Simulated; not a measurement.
# Y2Ge2Al2, r2SCAN: a self-consistent calculation at fixed positions

Program: an electronic-structure code (development build), plane waves with its own PAW datasets. The cell is strained, with displaced atoms. It was generated, and needn't be a real material.

## Input

Lengths are in Å, energies in eV and positions fractional. Keys for the starting density, mixing and convergence are left out.

```yaml
crystal:
  lattice:
    - [4.089905, -0.066362, -0.0827]
    - [2.130477, -5.369272, -0.014423]
    - [0.117701, 0.029737, -5.846136]
  atoms:
    - { symbol: "Y", position: [0.272712, 0.397235, 0.779279] }
    - { symbol: "Y", position: [0.691177, 0.618883, 0.247962] }
    - { symbol: Ge, position: [0.574441, 0.81094, 0.747601] }
    - { symbol: Ge, position: [0.367139, 0.192912, 0.261256] }
    - { symbol: Al, position: [0.987357, 0.013855, 0.009447] }
    - { symbol: Al, position: [0.038047, 0.972037, 0.499613] }
kpoints:
  mp_grid: { grid: [5, 4, 3], shift: [0.5, 0.5, 0.0] }
magnetization:
  spin_polarized: false
scf:
  occupations: { method: fermi_dirac }
  lower_state_search: "off"
hamiltonian:
  pseudopotentials: { kind: paw }
  xc: r2scan
basis:
  ecutwfc: 500
```

## Result

- Free energy: -17409.9913 eV per cell, -2901.6652 eV per atom (its zero depends on the PAW datasets)
- Energy extrapolated to zero smearing: -17409.9619 eV per cell
- Valence electrons: 56
- k-points at the start of the run: 30
- Spin: not polarised

Electrons near each atom are the smooth valence density's integral over a sphere (radii in Å: Y 1.40, Ge 1.40, Al 1.40). The spheres may overlap, only waves up to 11 Å⁻¹ are summed, and the values aren't ionic charges.

| Atom | Electrons |
|---|---|
| Y 1 | 8.84 |
| Y 2 | 8.87 |
| Ge 3 | 13.14 |
| Ge 4 | 13.13 |
| Al 5 | 2.06 |
| Al 6 | 2.10 |

Long-wave Fourier components of the smooth valence density, as its integral over the cell times exp(-iG·r), in electrons:

| h k l | d, Å | Re | Im |
|---|---|---|---|
| 0 0 1 | 5.842 | 0.64 | -0.26 |
| 0 1 0 | 5.334 | -0.31 | 0.71 |
| 0 1 -1 | 3.961 | 10.6 | -0.27 |
| 0 1 1 | 3.917 | -13.4 | -0.59 |
| 1 1 0 | 3.858 | -22.1 | -3.68 |
| 1 0 0 | 3.775 | -18.3 | -3.74 |
| 1 1 1 | 3.271 | 0.56 | 1.89 |
| 1 0 1 | 3.232 | -0.92 | -1.32 |
| 1 1 -1 | 3.170 | -0.21 | -0.46 |
| 1 0 -1 | 3.112 | 2.06 | 0.81 |
| 0 0 2 | 2.921 | -28.0 | 2.71 |
| 1 2 0 | 2.727 | 12.1 | 0.62 |
| 0 2 0 | 2.667 | -11.4 | 0.21 |
| 1 -1 0 | 2.640 | 12.3 | 2.08 |

This state isn't known to be the ground state.
